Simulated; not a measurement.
# Nb4B8Ni4, a composed functional: a self-consistent calculation at fixed positions

Program: an electronic-structure code (development build), plane waves with its own PAW datasets. The cell is a known structure type with other elements put in, at an estimated volume. It was generated, and needn't be a real material.

## Input

Lengths are in Å, energies in eV and positions fractional. Keys for the starting density, mixing and convergence are left out.

```yaml
crystal:
  lattice:
    - [6.132073, 0.0, 0.0]
    - [0.0, 3.165758, 0.0]
    - [0.0, 0.0, 8.316821]
  atoms:
    - { symbol: Nb, position: [0.135, 0.25, 0.13] }
    - { symbol: Nb, position: [0.365, 0.75, 0.63] }
    - { symbol: Nb, position: [0.635, 0.25, 0.37] }
    - { symbol: Nb, position: [0.865, 0.75, 0.87] }
    - { symbol: B, position: [0.17, 0.25, 0.808] }
    - { symbol: B, position: [0.33, 0.75, 0.308] }
    - { symbol: B, position: [0.67, 0.25, 0.692] }
    - { symbol: B, position: [0.83, 0.75, 0.192] }
    - { symbol: B, position: [0.242, 0.25, 0.404] }
    - { symbol: B, position: [0.258, 0.75, 0.904] }
    - { symbol: B, position: [0.742, 0.25, 0.096] }
    - { symbol: B, position: [0.758, 0.75, 0.596] }
    - { symbol: Ni, position: [0.995, 0.25, 0.62] }
    - { symbol: Ni, position: [0.505, 0.75, 0.12] }
    - { symbol: Ni, position: [0.495, 0.25, 0.88] }
    - { symbol: Ni, position: [0.005, 0.75, 0.38] }
kpoints:
  mp_grid: { grid: [3, 6, 2], shift: [0.5, 0.0, 0.0] }
magnetization:
  spin_polarized: false
scf:
  occupations: { method: methfessel_paxton, width: 0.0225 }
  lower_state_search: "off"
hamiltonian:
  pseudopotentials: { kind: paw }
  xc:
    exchange: { pbe: { weight: 1.0, kappa: 1.145, mu: 0.1137 } }
    correlation: { pbe: { weight: 1.0, beta: 0.0881 } }
basis:
  ecutwfc: 420
```

## Result

- Free energy: -42297.6215 eV per cell, -2643.6013 eV per atom (its zero depends on the PAW datasets)
- Energy extrapolated to zero smearing: -42297.6213 eV per cell
- Valence electrons: 148
- k-points at the start of the run: 16
- Spin: not polarised

Electrons near each atom are the smooth valence density's integral over a sphere (radii in Å: Nb 1.40, B 1.15, Ni 1.38). The spheres may overlap, only waves up to 11 Å⁻¹ are summed, and the values aren't ionic charges.

| Atom | Electrons |
|---|---|
| Nb 1 | 11.46 |
| Nb 2 | 11.46 |
| Nb 3 | 11.46 |
| Nb 4 | 11.46 |
| B 5 | 3.27 |
| B 6 | 3.27 |
| B 7 | 3.27 |
| B 8 | 3.27 |
| B 9 | 3.09 |
| B 10 | 3.09 |
| B 11 | 3.09 |
| B 12 | 3.09 |
| Ni 13 | 18.46 |
| Ni 14 | 18.46 |
| Ni 15 | 18.46 |
| Ni 16 | 18.46 |

Long-wave Fourier components of the smooth valence density, as its integral over the cell times exp(-iG·r), in electrons:

| h k l | d, Å | Re | Im |
|---|---|---|---|
| 1 0 1 | 4.936 | -27.6 | 0.00 |
| 1 0 -1 | 4.936 | -27.6 | 0.00 |
| 0 0 2 | 4.158 | -1.64 | 0.00 |
| 1 0 2 | 3.442 | -11.5 | 0.00 |
| 1 0 -2 | 3.442 | 11.5 | 0.00 |
| 2 0 0 | 3.066 | 42.8 | 0.00 |
| 0 1 1 | 2.959 | 19.6 | 0.00 |
| 0 1 -1 | 2.959 | -19.6 | 0.00 |
| 2 0 1 | 2.877 | -17.0 | 0.00 |
| 2 0 -1 | 2.877 | 17.0 | 0.00 |
| 1 1 1 | 2.665 | -10.8 | 0.00 |
| 1 1 -1 | 2.665 | -10.8 | 0.00 |
| 1 -1 1 | 2.665 | 10.8 | 0.00 |
| 1 -1 -1 | 2.665 | 10.8 | 0.00 |

This state isn't known to be the ground state.
